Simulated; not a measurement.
# Fe2Br2O2, a composed functional: a self-consistent calculation at fixed positions

Program: an electronic-structure code (development build), plane waves with its own PAW datasets. The cell is a known structure type with other elements put in, at an estimated volume. It was generated, and needn't be a real material.

## Input

Lengths are in Å, energies in eV and positions fractional. Keys for the starting density, mixing and convergence are left out.

```yaml
crystal:
  lattice:
    - [3.89793543, 0.0, 0.0]
    - [0.0, 3.47625889, 0.0]
    - [0.0, 0.0, 8.25868542]
  atoms:
    - { symbol: Fe, position: [0.0, 0.5, 0.122] }
    - { symbol: Fe, position: [0.5, 0.0, 0.878] }
    - { symbol: Br, position: [0.0, 0.0, 0.32] }
    - { symbol: Br, position: [0.5, 0.5, 0.68] }
    - { symbol: O, position: [0.0, 0.0, 0.935] }
    - { symbol: O, position: [0.5, 0.5, 0.065] }
kpoints:
  mp_grid: { grid: [5, 5, 2], shift: [0.5, 0.0, 0.0] }
magnetization:
  spin_polarized: false
scf:
  occupations: { method: fermi_dirac }
  lower_state_search: "off"
hamiltonian:
  pseudopotentials: { kind: paw }
  xc:
    exchange: { pbe: { weight: 1.0, kappa: 0.468, mu: 0.2616 } }
    correlation: pbesol
basis:
  ecutwfc: 420
```

## Result

- Free energy: -15722.2363 eV per cell, -2620.3727 eV per atom (its zero depends on the PAW datasets)
- Energy extrapolated to zero smearing: -15722.0726 eV per cell
- Valence electrons: 58
- k-points at the start of the run: 18
- Spin: not polarised

Electrons near each atom are the smooth valence density's integral over a sphere (radii in Å: Fe 1.40, Br 1.40, O 0.95). The spheres may overlap, only waves up to 11 Å⁻¹ are summed, and the values aren't ionic charges.

| Atom | Electrons |
|---|---|
| Fe 1 | 15.64 |
| Fe 2 | 15.64 |
| Br 3 | 6.07 |
| Br 4 | 6.07 |
| O 5 | 5.52 |
| O 6 | 5.52 |

Long-wave Fourier components of the smooth valence density, as its integral over the cell times exp(-iG·r), in electrons:

| h k l | d, Å | Re | Im |
|---|---|---|---|
| 0 0 1 | 8.259 | 27.1 | 0.00 |
| 0 0 2 | 4.129 | 2.33 | 0.00 |
| 1 0 1 | 3.525 | 0.00 | -19.7 |
| 1 0 -1 | 3.525 | 0.00 | 19.7 |
| 0 1 1 | 3.204 | 0.00 | 14.2 |
| 0 1 -1 | 3.204 | 0.00 | -14.2 |
| 1 0 2 | 2.834 | 0.00 | -12.0 |
| 1 0 -2 | 2.834 | 0.00 | 12.0 |
| 0 0 3 | 2.753 | -7.06 | 0.00 |
| 0 1 2 | 2.659 | 0.00 | 30.3 |
| 0 1 -2 | 2.659 | 0.00 | -30.3 |
| 1 1 0 | 2.594 | -8.73 | 0.00 |
| 1 -1 0 | 2.594 | -8.73 | 0.00 |
| 1 1 1 | 2.475 | -9.01 | 0.00 |

This state isn't known to be the ground state.
